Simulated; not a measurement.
# Ba2Te2Al, r2SCAN: a self-consistent calculation at fixed positions

Program: an electronic-structure code (development build), plane waves with its own PAW datasets. The cell is a crystal's, with a point defect. It was generated, and needn't be a real material.

## Input

Lengths are in Å, energies in eV and positions fractional. Keys for the starting density, mixing and convergence are left out.

```yaml
crystal:
  lattice:
    - [-3.505181, -0.006646, 3.574366]
    - [3.469307, -0.04172, 3.538491]
    - [-0.035075, 7.025341, -0.048366]
  atoms:
    - { symbol: Ba, position: [0.001365, 0.021686, 0.99522] }
    - { symbol: Ba, position: [0.478551, 0.54785, 0.523798] }
    - { symbol: Te, position: [0.02343, 0.029832, 0.51456] }
    - { symbol: Te, position: [0.468771, 0.485848, 0.996793] }
    - { symbol: Al, position: [0.366962, 0.994755, 0.711533] }
kpoints:
  mp_grid: { grid: [4, 4, 3], shift: [0.0, 0.5, 0.0] }
magnetization:
  spin_polarized: false
scf:
  occupations: { method: gaussian, width: 0.0117 }
  lower_state_search: "off"
hamiltonian:
  pseudopotentials: { kind: paw }
  xc: r2scan
basis:
  ecutwfc: 500
```

## Result

- Free energy: -26461.4411 eV per cell, -5292.2882 eV per atom (its zero depends on the PAW datasets)
- Energy extrapolated to zero smearing: -26461.4411 eV per cell
- Valence electrons: 55
- k-points at the start of the run: 24
- Spin: not polarised

Electrons near each atom are the smooth valence density's integral over a sphere (radii in Å: Ba 1.40, Te 1.40, Al 1.40). The spheres may overlap, only waves up to 11 Å⁻¹ are summed, and the values aren't ionic charges.

| Atom | Electrons |
|---|---|
| Ba 1 | 7.44 |
| Ba 2 | 7.49 |
| Te 3 | 14.41 |
| Te 4 | 14.19 |
| Al 5 | 2.63 |

Long-wave Fourier components of the smooth valence density, as its integral over the cell times exp(-iG·r), in electrons:

| h k l | d, Å | Re | Im |
|---|---|---|---|
| 0 0 1 | 7.025 | -0.33 | 5.25 |
| 1 0 0 | 5.005 | -1.17 | -6.65 |
| 0 1 0 | 4.954 | 1.78 | -2.47 |
| 1 0 -1 | 4.081 | -13.7 | 0.94 |
| 0 1 -1 | 4.081 | -13.3 | -2.65 |
| 1 0 1 | 4.072 | -11.2 | -0.33 |
| 0 1 1 | 4.017 | -13.4 | 0.35 |
| 1 1 0 | 3.556 | 28.8 | -2.61 |
| 0 0 2 | 3.512 | 29.0 | -3.00 |
| 1 -1 0 | 3.487 | 28.7 | 3.35 |
| 1 1 -1 | 3.190 | -0.57 | 4.91 |
| 1 1 1 | 3.155 | 1.23 | 7.52 |
| 1 -1 1 | 3.136 | 0.56 | 0.96 |
| 1 -1 -1 | 3.111 | 0.35 | -1.53 |

This state isn't known to be the ground state.
